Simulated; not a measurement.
# Pt2Ge3, PBE with spin-orbit coupling: a self-consistent calculation at fixed positions

Program: an electronic-structure code (development build), plane waves with its own PAW datasets. The cell is a known structure type with other elements put in, at an estimated volume. It was generated, and needn't be a real material.

## Input

Lengths are in Å, energies in eV and positions fractional. Keys for the starting density, mixing and convergence are left out.

```yaml
crystal:
  lattice:
    - [4.178557, 0.0, 0.0]
    - [-2.089278, 3.618739, 0.0]
    - [0.0, 0.0, 5.119227]
  atoms:
    - { symbol: Pt, position: [0.3333, 0.6667, 0.16] }
    - { symbol: Pt, position: [0.6667, 0.3333, 0.84] }
    - { symbol: Ge, position: [0.0, 0.0, 0.0] }
    - { symbol: Ge, position: [0.3333, 0.6667, 0.633] }
    - { symbol: Ge, position: [0.6667, 0.3333, 0.367] }
kpoints:
  mp_grid: { grid: [5, 5, 4], shift: [0.0, 0.0, 0.5] }
magnetization:
  noncollinear: true
  spin_orbit: true
scf:
  occupations: { method: fermi_dirac }
hamiltonian:
  pseudopotentials: { kind: paw_fr }
  xc: pbe
basis:
  ecutwfc: 420
```

## Result

- Free energy: -38000.0823 eV per cell, -7600.0165 eV per atom (its zero depends on the PAW datasets)
- Energy extrapolated to zero smearing: -38000.0431 eV per cell
- Valence electrons: 78
- k-points at the start of the run: 30
- Spin: spinor wavefunctions, with every site's spin moment under 0.01 μB

Electrons near each atom are the smooth valence density's integral over a sphere (radii in Å: Pt 1.40, Ge 1.40). The spheres may overlap, only waves up to 11 Å⁻¹ are summed, and the values aren't ionic charges.

| Atom | Electrons |
|---|---|
| Pt 1 | 17.50 |
| Pt 2 | 17.50 |
| Ge 3 | 13.37 |
| Ge 4 | 13.22 |
| Ge 5 | 13.22 |

Long-wave Fourier components of the smooth valence density, as its integral over the cell times exp(-iG·r), in electrons:

| h k l | d, Å | Re | Im |
|---|---|---|---|
| 0 0 1 | 5.119 | 11.9 | 0.00 |
| 0 1 0 | 3.619 | -12.6 | 0.00 |
| 1 0 0 | 3.619 | -12.6 | 0.00 |
| 1 -1 0 | 3.619 | -12.6 | 0.00 |
| 1 0 1 | 2.955 | 6.89 | 0.00 |
| 1 0 -1 | 2.955 | 13.7 | 0.00 |
| 0 1 1 | 2.955 | 13.7 | 0.00 |
| 0 1 -1 | 2.955 | 6.89 | 0.00 |
| 1 -1 1 | 2.955 | 13.7 | 0.00 |
| 1 -1 -1 | 2.955 | 6.89 | 0.00 |
| 0 0 2 | 2.560 | -0.93 | 0.00 |
| 0 1 2 | 2.090 | 34.9 | 0.00 |
| 0 1 -2 | 2.090 | -12.4 | 0.00 |
| 1 0 2 | 2.090 | -12.4 | 0.00 |

This state isn't known to be the ground state.
